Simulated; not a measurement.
# P8Fe2, r2SCAN: a self-consistent calculation at fixed positions

Program: an electronic-structure code (development build), plane waves with its own PAW datasets. The cell is a known structure type with other elements put in, then strained and with its atoms displaced. It was generated, and needn't be a real material.

## Input

Lengths are in Å, energies in eV and positions fractional. Keys for the starting density, mixing and convergence are left out.

```yaml
crystal:
  lattice:
    - [5.092994, -0.055186, 0.045205]
    - [-0.054553, 5.098767, -0.002139]
    - [-1.056569, 0.009028, 7.47159]
  atoms:
    - { symbol: P, position: [0.770426, 0.316896, 0.794965] }
    - { symbol: P, position: [0.186645, 0.773653, 0.740786] }
    - { symbol: P, position: [0.240253, 0.672744, 0.264864] }
    - { symbol: P, position: [0.748862, 0.195345, 0.19719] }
    - { symbol: P, position: [0.600479, 0.920772, 0.425375] }
    - { symbol: P, position: [0.383394, 0.357082, 0.047627] }
    - { symbol: P, position: [0.353136, 0.095767, 0.596637] }
    - { symbol: P, position: [0.600044, 0.702269, 0.886248] }
    - { symbol: Fe, position: [0.987234, 0.994032, 0.979984] }
    - { symbol: Fe, position: [0.999676, 0.477296, 0.490731] }
kpoints:
  mp_grid: { grid: [4, 4, 3], shift: [0.0, 0.0, 0.5] }
magnetization:
  spin_polarized: false
scf:
  occupations: { method: fermi_dirac }
  lower_state_search: "off"
hamiltonian:
  pseudopotentials: { kind: paw }
  xc: r2scan
basis:
  ecutwfc: 500
```

## Result

- Free energy: -15041.3228 eV per cell, -1504.1323 eV per atom (its zero depends on the PAW datasets)
- Energy extrapolated to zero smearing: -15041.2777 eV per cell
- Valence electrons: 72
- k-points at the start of the run: 26
- Spin: not polarised

Electrons near each atom are the smooth valence density's integral over a sphere (radii in Å: P 1.39, Fe 1.40). The spheres may overlap, only waves up to 11 Å⁻¹ are summed, and the values aren't ionic charges.

| Atom | Electrons |
|---|---|
| P 1 | 4.38 |
| P 2 | 4.65 |
| P 3 | 4.30 |
| P 4 | 4.50 |
| P 5 | 4.55 |
| P 6 | 4.45 |
| P 7 | 4.66 |
| P 8 | 4.52 |
| Fe 9 | 15.57 |
| Fe 10 | 15.22 |

Long-wave Fourier components of the smooth valence density, as its integral over the cell times exp(-iG·r), in electrons:

| h k l | d, Å | Re | Im |
|---|---|---|---|
| 0 0 1 | 7.481 | 1.78 | 3.05 |
| 0 1 0 | 5.098 | 1.48 | -1.13 |
| 1 0 0 | 5.048 | 19.9 | 0.38 |
| 1 0 -1 | 4.465 | -0.44 | 1.81 |
| 0 1 -1 | 4.214 | 21.3 | -1.97 |
| 0 1 1 | 4.212 | 18.5 | 2.76 |
| 1 0 1 | 3.951 | -0.33 | 4.26 |
| 0 0 2 | 3.740 | 20.5 | 5.28 |
| 1 -1 0 | 3.626 | -5.54 | 3.03 |
| 1 1 0 | 3.549 | 3.21 | 0.80 |
| 1 -1 -1 | 3.390 | 22.9 | -3.66 |
| 1 1 -1 | 3.328 | 23.1 | 1.95 |
| 1 0 -2 | 3.214 | 23.4 | -2.83 |
| 1 -1 1 | 3.149 | 30.0 | 2.44 |

This state isn't known to be the ground state.
